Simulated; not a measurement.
# Rh4Mg4Pr4, a composed functional: a self-consistent calculation at fixed positions

Program: an electronic-structure code (development build), plane waves with its own PAW datasets. The cell is strained, with displaced atoms. It was generated, and needn't be a real material.

## Input

Lengths are in Å, energies in eV and positions fractional. Keys for the starting density, mixing and convergence are left out.

```yaml
crystal:
  lattice:
    - [7.292154, -0.031449, 0.101898]
    - [-0.018129, 4.173034, -0.049253]
    - [0.122775, -0.102948, 8.643671]
  atoms:
    - { symbol: Rh, position: [0.255835, 0.282512, 0.375306] }
    - { symbol: Rh, position: [0.243778, 0.768578, 0.86245] }
    - { symbol: Rh, position: [0.757564, 0.234651, 0.143969] }
    - { symbol: Rh, position: [0.742828, 0.745308, 0.637874] }
    - { symbol: Mg, position: [0.136928, 0.261787, 0.048457] }
    - { symbol: Mg, position: [0.378427, 0.736479, 0.543664] }
    - { symbol: Mg, position: [0.630235, 0.281238, 0.446516] }
    - { symbol: Mg, position: [0.864308, 0.75213, 0.940626] }
    - { symbol: Pr, position: [0.044214, 0.223551, 0.678765] }
    - { symbol: Pr, position: [0.466861, 0.736134, 0.178292] }
    - { symbol: Pr, position: [0.536397, 0.259056, 0.817815] }
    - { symbol: Pr, position: [0.961289, 0.745554, 0.337267] }
kpoints:
  mp_grid: { grid: [3, 4, 2], shift: [0.5, 0.0, 0.5] }
magnetization:
  spin_polarized: false
scf:
  occupations: { method: fermi_dirac, width: 0.0167 }
  lower_state_search: "off"
hamiltonian:
  pseudopotentials: { kind: paw }
  xc: { exchange: { slater: 0.33, b88: 0.67 }, correlation: pbe }
basis:
  ecutwfc: 420
```

## Result

- Free energy: -60563.5072 eV per cell, -5046.9589 eV per atom (its zero depends on the PAW datasets)
- Energy extrapolated to zero smearing: -60563.4772 eV per cell
- Valence electrons: 160
- k-points at the start of the run: 12
- Spin: not polarised

Electrons near each atom are the smooth valence density's integral over a sphere (radii in Å: Rh 1.40, Mg 1.40, Pr 1.40). The spheres may overlap, only waves up to 11 Å⁻¹ are summed, and the values aren't ionic charges.

| Atom | Electrons |
|---|---|
| Rh 1 | 16.24 |
| Rh 2 | 16.22 |
| Rh 3 | 16.19 |
| Rh 4 | 16.25 |
| Mg 5 | 9.07 |
| Mg 6 | 9.18 |
| Mg 7 | 9.16 |
| Mg 8 | 9.08 |
| Pr 9 | 10.45 |
| Pr 10 | 10.43 |
| Pr 11 | 10.44 |
| Pr 12 | 10.43 |

Long-wave Fourier components of the smooth valence density, as its integral over the cell times exp(-iG·r), in electrons:

| h k l | d, Å | Re | Im |
|---|---|---|---|
| 0 0 1 | 8.639 | -2.86 | 1.23 |
| 1 0 0 | 7.290 | -1.03 | 0.15 |
| 1 0 1 | 5.650 | 8.14 | 0.76 |
| 1 0 -1 | 5.496 | 5.98 | -0.73 |
| 0 0 2 | 4.320 | -0.98 | 2.77 |
| 0 1 0 | 4.172 | -3.11 | 0.47 |
| 0 1 -1 | 3.792 | 26.1 | -3.72 |
| 1 0 2 | 3.763 | 30.7 | -2.20 |
| 0 1 1 | 3.723 | -17.0 | 3.68 |
| 1 0 -2 | 3.671 | -29.6 | -4.71 |
| 2 0 0 | 3.645 | -26.6 | -0.68 |
| 1 -1 0 | 3.634 | 4.57 | 1.83 |
| 1 1 0 | 3.608 | 2.09 | 1.03 |
| 2 0 1 | 3.393 | 3.10 | -0.39 |

This state isn't known to be the ground state.
